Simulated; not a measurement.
# KAs2Li, r2SCAN: a self-consistent calculation at fixed positions

Program: an electronic-structure code (development build), plane waves with its own PAW datasets. The cell is a known structure type with other elements put in, at an estimated volume, with no exact symmetry. It was generated, and needn't be a real material.

## Input

Lengths are in Å, energies in eV and positions fractional. Keys for the starting density, mixing and convergence are left out.

```yaml
crystal:
  lattice:
    - [-0.0742855, 3.40502085, 3.38251224]
    - [3.46486955, -0.06943454, 3.37766128]
    - [3.59306773, 3.52836909, -0.19763273]
  atoms:
    - { symbol: K, position: [0.448943, 0.480709, 0.525108] }
    - { symbol: As, position: [0.292807, 0.270114, 0.191976] }
    - { symbol: As, position: [0.703591, 0.765435, 0.78519] }
    - { symbol: Li, position: [0.953215, 0.980821, 0.98067] }
kpoints:
  mp_grid: { grid: [5, 5, 4], shift: [0.5, 0.0, 0.0] }
magnetization:
  spin_polarized: false
scf:
  occupations: { method: fermi_dirac }
  lower_state_search: "off"
hamiltonian:
  pseudopotentials: { kind: paw }
  xc: r2scan
basis:
  ecutwfc: 500
```

## Result

- Free energy: -11476.4373 eV per cell, -2869.1093 eV per atom (its zero depends on the PAW datasets)
- Energy extrapolated to zero smearing: -11476.3980 eV per cell
- Valence electrons: 42
- k-points at the start of the run: 51
- Spin: not polarised

Electrons near each atom are the smooth valence density's integral over a sphere (radii in Å: K 1.40, As 1.40, Li 1.40). The spheres may overlap, only waves up to 11 Å⁻¹ are summed, and the values aren't ionic charges.

| Atom | Electrons |
|---|---|
| K 1 | 8.03 |
| As 2 | 13.80 |
| As 3 | 13.81 |
| Li 4 | 2.59 |

Long-wave Fourier components of the smooth valence density, as its integral over the cell times exp(-iG·r), in electrons:

| h k l | d, Å | Re | Im |
|---|---|---|---|
| 0 0 1 | 4.232 | 2.71 | 1.79 |
| 1 0 0 | 4.037 | -10.5 | -1.41 |
| 0 1 0 | 4.033 | -4.46 | -0.46 |
| 1 1 1 | 3.924 | -4.08 | -0.63 |
| 0 1 1 | 3.561 | -13.7 | 1.14 |
| 1 0 1 | 3.497 | -14.5 | -0.08 |
| 1 1 0 | 3.471 | -14.0 | 5.35 |
| 1 0 -1 | 2.559 | 20.4 | 1.35 |
| 0 1 -1 | 2.534 | 22.3 | -1.93 |
| 1 1 2 | 2.511 | 22.2 | 2.26 |
| 1 -1 0 | 2.479 | 22.2 | 3.15 |
| 1 2 1 | 2.418 | 21.8 | 0.18 |
| 2 1 1 | 2.399 | 20.4 | 3.14 |
| 0 1 2 | 2.193 | -10.4 | 0.94 |

This state isn't known to be the ground state.
